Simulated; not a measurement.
# Ni4As4S4, a composed functional: a self-consistent calculation at fixed positions

Program: an electronic-structure code (development build), plane waves with its own PAW datasets. The cell is disordered. It was generated, and needn't be a real material.

## Input

Lengths are in Å, energies in eV and positions fractional. Keys for the starting density, mixing and convergence are left out.

```yaml
crystal:
  lattice:
    - [4.664616, 1.937359, -0.051506]
    - [-3.817886, 5.958538, 1.410638]
    - [-0.301729, -1.083209, 5.352384]
  atoms:
    - { symbol: Ni, position: [0.025342, 0.054367, 0.448112] }
    - { symbol: Ni, position: [0.070429, 0.96091, 0.921287] }
    - { symbol: Ni, position: [0.370383, 0.265872, 0.767193] }
    - { symbol: Ni, position: [0.494525, 0.864506, 0.742564] }
    - { symbol: As, position: [0.715246, 0.121115, 0.056007] }
    - { symbol: As, position: [0.26103, 0.5193, 0.438004] }
    - { symbol: As, position: [0.435473, 0.563898, 0.022773] }
    - { symbol: As, position: [0.982532, 0.650643, 0.710588] }
    - { symbol: S, position: [0.523894, 0.277907, 0.351418] }
    - { symbol: S, position: [0.391224, 0.910878, 0.290445] }
    - { symbol: S, position: [0.887932, 0.463419, 0.092717] }
    - { symbol: S, position: [0.88051, 0.30349, 0.69094] }
kpoints:
  mp_grid: { grid: [4, 3, 4], shift: [0.0, 0.5, 0.0] }
magnetization:
  spin_polarized: false
scf:
  occupations: { method: fermi_dirac, width: 0.1197 }
  lower_state_search: "off"
hamiltonian:
  pseudopotentials: { kind: paw }
  xc:
    exchange: { pbe: { weight: 1.0, kappa: 0.939, mu: 0.1818 } }
    correlation: pbe
basis:
  ecutwfc: 420
```

## Result

- Free energy: -46231.0329 eV per cell, -3852.5861 eV per atom (its zero depends on the PAW datasets)
- Energy extrapolated to zero smearing: -46230.8289 eV per cell
- Valence electrons: 156
- k-points at the start of the run: 26
- Spin: not polarised

Electrons near each atom are the smooth valence density's integral over a sphere (radii in Å: Ni 1.38, As 1.40, S 1.32). The spheres may overlap, only waves up to 11 Å⁻¹ are summed, and the values aren't ionic charges.

| Atom | Electrons |
|---|---|
| Ni 1 | 17.31 |
| Ni 2 | 17.45 |
| Ni 3 | 17.62 |
| Ni 4 | 17.33 |
| As 5 | 14.26 |
| As 6 | 14.09 |
| As 7 | 14.02 |
| As 8 | 14.03 |
| S 9 | 5.39 |
| S 10 | 5.28 |
| S 11 | 5.43 |
| S 12 | 5.42 |

Long-wave Fourier components of the smooth valence density, as the integral over the cell of the density times exp(-iG·r), in electrons:

| h k l | d, Å | Re | Im |
|---|---|---|---|
| 0 1 0 | 7.102 | 14.4 | -5.28 |
| 0 0 1 | 5.415 | 8.05 | 30.0 |
| 1 0 0 | 4.933 | -0.57 | -21.8 |
| 1 -1 0 | 4.413 | 9.85 | 7.33 |
| 0 1 1 | 4.378 | -3.45 | 7.24 |
| 0 1 -1 | 4.237 | 14.4 | -4.13 |
| 1 0 -1 | 3.906 | -21.9 | 16.4 |
| 1 1 0 | 3.766 | 19.5 | 12.9 |
| 1 -1 -1 | 3.676 | -16.9 | -7.45 |
| 0 2 0 | 3.551 | 22.0 | -9.44 |
| 1 0 1 | 3.432 | -4.27 | 8.09 |
| 1 1 -1 | 3.216 | 13.4 | 24.9 |
| 1 -1 1 | 3.213 | 13.0 | -4.77 |
| 1 -2 0 | 3.143 | 15.1 | 8.97 |

This state isn't known to be the ground state. Spin polarisation was switched off, and a magnetic state may lie much lower.
